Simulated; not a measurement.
# O6B2Tl6, PBE: a self-consistent calculation at fixed positions

Program: an electronic-structure code (development build), plane waves with its own PAW datasets. The cell matches entry 1511279 of the Crystallography Open Database, at 1.026 times its volume per atom.

## Input

Lengths are in Å, energies in eV and positions fractional. Keys for the starting density, mixing and convergence are left out.

```yaml
crystal:
  lattice:
    - [9.355184, 0.0, 0.0]
    - [-4.677592, 8.101832, 0.0]
    - [0.0, 0.0, 3.807636]
  atoms:
    - { symbol: O, position: [0.5695, 0.1593, 0.25] }
    - { symbol: O, position: [0.4102, 0.5695, 0.75] }
    - { symbol: O, position: [0.8407, 0.4102, 0.25] }
    - { symbol: O, position: [0.4305, 0.8407, 0.75] }
    - { symbol: O, position: [0.5898, 0.4305, 0.25] }
    - { symbol: O, position: [0.1593, 0.5898, 0.75] }
    - { symbol: B, position: [0.6667, 0.3333, 0.25] }
    - { symbol: B, position: [0.3334, 0.6667, 0.75] }
    - { symbol: Tl, position: [0.2963, 0.3551, 0.25] }
    - { symbol: Tl, position: [0.9412, 0.2963, 0.75] }
    - { symbol: Tl, position: [0.6449, 0.9412, 0.25] }
    - { symbol: Tl, position: [0.7037, 0.6449, 0.75] }
    - { symbol: Tl, position: [0.0588, 0.7037, 0.25] }
    - { symbol: Tl, position: [0.3551, 0.0588, 0.75] }
kpoints:
  mp_grid: { grid: [3, 3, 5], shift: [0.0, 0.0, 0.0] }
magnetization:
  spin_polarized: false
scf:
  occupations: { method: fermi_dirac }
  lower_state_search: "off"
hamiltonian:
  pseudopotentials: { kind: paw }
  xc: pbe
basis:
  ecutwfc: 420
```

## Result

- Free energy: -72385.1281 eV per cell, -5170.3663 eV per atom (its zero depends on the PAW datasets)
- Energy extrapolated to zero smearing: -72385.1280 eV per cell
- Valence electrons: 120
- k-points at the start of the run: 15
- Spin: not polarised

Electrons near each atom are the smooth valence density's integral over a sphere (radii in Å: O 0.95, B 1.15, Tl 1.40). The spheres may overlap, only waves up to 11 Å⁻¹ are summed, and the values aren't ionic charges.

| Atom | Electrons |
|---|---|
| O 1 | 5.76 |
| O 2 | 5.76 |
| O 3 | 5.76 |
| O 4 | 5.76 |
| O 5 | 5.76 |
| O 6 | 5.76 |
| B 7 | 4.89 |
| B 8 | 4.89 |
| Tl 9 | 11.18 |
| Tl 10 | 11.18 |
| Tl 11 | 11.18 |
| Tl 12 | 11.18 |
| Tl 13 | 11.18 |
| Tl 14 | 11.18 |

Long-wave Fourier components of the smooth valence density, as its integral over the cell times exp(-iG·r), in electrons:

| h k l | d, Å | Re | Im |
|---|---|---|---|
| 0 1 0 | 8.102 | -15.9 | 0.00 |
| 1 0 0 | 8.102 | -15.9 | 0.00 |
| 1 -1 0 | 8.102 | -15.9 | 0.00 |
| 1 1 0 | 4.678 | -13.3 | 0.00 |
| 1 -2 0 | 4.678 | -13.3 | 0.00 |
| 2 -1 0 | 4.678 | -13.3 | 0.00 |
| 0 2 0 | 4.051 | -1.27 | 0.00 |
| 2 0 0 | 4.051 | -1.27 | 0.00 |
| 2 -2 0 | 4.051 | -1.27 | 0.00 |
| 0 1 1 | 3.446 | -11.8 | 0.00 |
| 0 1 -1 | 3.446 | 11.8 | 0.00 |
| 1 0 1 | 3.446 | 11.8 | 0.00 |
| 1 0 -1 | 3.446 | -11.8 | 0.00 |
| 1 -1 1 | 3.446 | -11.8 | 0.00 |

This state isn't known to be the ground state.
